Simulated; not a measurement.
# TiMn3N, a composed functional: a self-consistent calculation at fixed positions

Program: an electronic-structure code (development build), plane waves with its own PAW datasets. The cell is a known structure type with other elements put in, at an estimated volume. It was generated, and needn't be a real material.

## Input

Lengths are in Å, energies in eV and positions fractional. Keys for the starting density, mixing and convergence are left out.

```yaml
crystal:
  lattice:
    - [3.99952793, 0.0, 0.0]
    - [0.0, 3.99952793, 0.0]
    - [0.0, 0.0, 3.99952793]
  atoms:
    - { symbol: Ti, position: [0.0, 0.0, 0.0] }
    - { symbol: Mn, position: [0.0, 0.5, 0.5] }
    - { symbol: Mn, position: [0.5, 0.0, 0.5] }
    - { symbol: Mn, position: [0.5, 0.5, 0.0] }
    - { symbol: "N", position: [0.5, 0.5, 0.5] }
kpoints:
  mp_grid: { grid: [5, 5, 5], shift: [0.0, 0.0, 0.0] }
magnetization:
  spin_polarized: false
scf:
  occupations: { method: tetrahedron }
  lower_state_search: "off"
hamiltonian:
  pseudopotentials: { kind: paw }
  xc: { exchange: rpw86, correlation: pbe }
basis:
  ecutwfc: 420
```

## Result

- Free energy: -14679.0097 eV per cell, -2935.8019 eV per atom (its zero depends on the PAW datasets)
- Valence electrons: 62
- k-points at the start of the run: 10
- Spin: not polarised

Electrons near each atom are the smooth valence density's integral over a sphere (radii in Å: Ti 1.40, Mn 1.40, N 1.02). The spheres may overlap, only waves up to 11 Å⁻¹ are summed, and the values aren't ionic charges.

| Atom | Electrons |
|---|---|
| Ti 1 | 10.78 |
| Mn 2 | 14.81 |
| Mn 3 | 14.81 |
| Mn 4 | 14.81 |
| N 5 | 5.03 |

Long-wave Fourier components of the smooth valence density, as its integral over the cell times exp(-iG·r), in electrons:

| h k l | d, Å | Re | Im |
|---|---|---|---|
| 0 0 1 | 3.999 | -7.11 | 0.00 |
| 0 1 0 | 3.999 | -7.11 | 0.00 |
| 1 0 0 | 3.999 | -7.11 | 0.00 |
| 0 1 1 | 2.828 | -0.02 | 0.00 |
| 0 1 -1 | 2.828 | -0.02 | 0.00 |
| 1 0 1 | 2.828 | -0.02 | 0.00 |
| 1 0 -1 | 2.828 | -0.02 | 0.00 |
| 1 1 0 | 2.828 | -0.02 | 0.00 |
| 1 -1 0 | 2.828 | -0.02 | 0.00 |
| 1 1 1 | 2.309 | 28.7 | 0.00 |
| 1 1 -1 | 2.309 | 28.7 | 0.00 |
| 1 -1 1 | 2.309 | 28.7 | 0.00 |
| 1 -1 -1 | 2.309 | 28.7 | 0.00 |
| 0 0 2 | 2.000 | 29.3 | 0.00 |

This state isn't known to be the ground state.
